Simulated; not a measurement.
# Sc6Sb2Fe, PBE: a self-consistent calculation at fixed positions

Program: an electronic-structure code (development build), plane waves with its own PAW datasets. The cell is strained, with displaced atoms. It was generated, and needn't be a real material.

## Input

Lengths are in Å, energies in eV and positions fractional. Keys for the starting density, mixing and convergence are left out.

```yaml
crystal:
  lattice:
    - [3.741737, 6.462931, -0.038256]
    - [-3.719348, 6.450004, -0.027129]
    - [-0.005774, -0.019589, 3.869143]
  atoms:
    - { symbol: Sc, position: [0.225543, 0.781759, 0.045225] }
    - { symbol: Sc, position: [0.780775, 0.972723, 0.974329] }
    - { symbol: Sc, position: [0.003182, 0.246661, 0.018577] }
    - { symbol: Sb, position: [0.342984, 0.324068, 0.023104] }
    - { symbol: Sb, position: [0.677095, 0.642348, 0.006018] }
    - { symbol: Sc, position: [0.58868, 0.408917, 0.478743] }
    - { symbol: Sc, position: [0.381774, 0.012582, 0.453325] }
    - { symbol: Sc, position: [0.006767, 0.60728, 0.473116] }
    - { symbol: Fe, position: [0.00111, 0.985901, 0.49448] }
kpoints:
  mp_grid: { grid: [3, 3, 5], shift: [0.5, 0.5, 0.5] }
magnetization:
  spin_polarized: false
scf:
  occupations: { method: fermi_dirac }
  lower_state_search: "off"
hamiltonian:
  pseudopotentials: { kind: paw }
  xc: pbe
basis:
  ecutwfc: 420
```

## Result

- Free energy: -30268.6327 eV per cell, -3363.1814 eV per atom (its zero depends on the PAW datasets)
- Energy extrapolated to zero smearing: -30268.4863 eV per cell
- Valence electrons: 112
- k-points at the start of the run: 23
- Spin: not polarised

Electrons near each atom are the smooth valence density's integral over a sphere (radii in Å: Sc 1.40, Sb 1.40, Fe 1.40). The spheres may overlap, only waves up to 11 Å⁻¹ are summed, and the values aren't ionic charges.

| Atom | Electrons |
|---|---|
| Sc 1 | 9.82 |
| Sc 2 | 9.72 |
| Sc 3 | 9.70 |
| Sb 4 | 13.41 |
| Sb 5 | 13.41 |
| Sc 6 | 9.55 |
| Sc 7 | 9.57 |
| Sc 8 | 9.59 |
| Fe 9 | 15.87 |

Long-wave Fourier components of the smooth valence density, as its integral over the cell times exp(-iG·r), in electrons:

| h k l | d, Å | Re | Im |
|---|---|---|---|
| 1 0 0 | 6.470 | 9.10 | -1.37 |
| 1 1 0 | 6.456 | 7.33 | 0.79 |
| 0 1 0 | 6.450 | 6.24 | 1.31 |
| 0 0 1 | 3.869 | 8.27 | -8.82 |
| 2 1 0 | 3.734 | 16.5 | 3.56 |
| 1 -1 0 | 3.731 | 21.4 | -9.55 |
| 1 2 0 | 3.723 | 15.4 | 4.22 |
| 1 1 -1 | 3.334 | -9.25 | -2.37 |
| 1 0 -1 | 3.332 | -3.99 | 1.19 |
| 0 1 -1 | 3.322 | -9.86 | -2.09 |
| 0 1 1 | 3.314 | -9.81 | -0.51 |
| 1 0 1 | 3.309 | -13.4 | 2.59 |
| 1 1 1 | 3.304 | -12.2 | -2.26 |
| 2 0 0 | 3.235 | 6.71 | 1.34 |

This state isn't known to be the ground state.
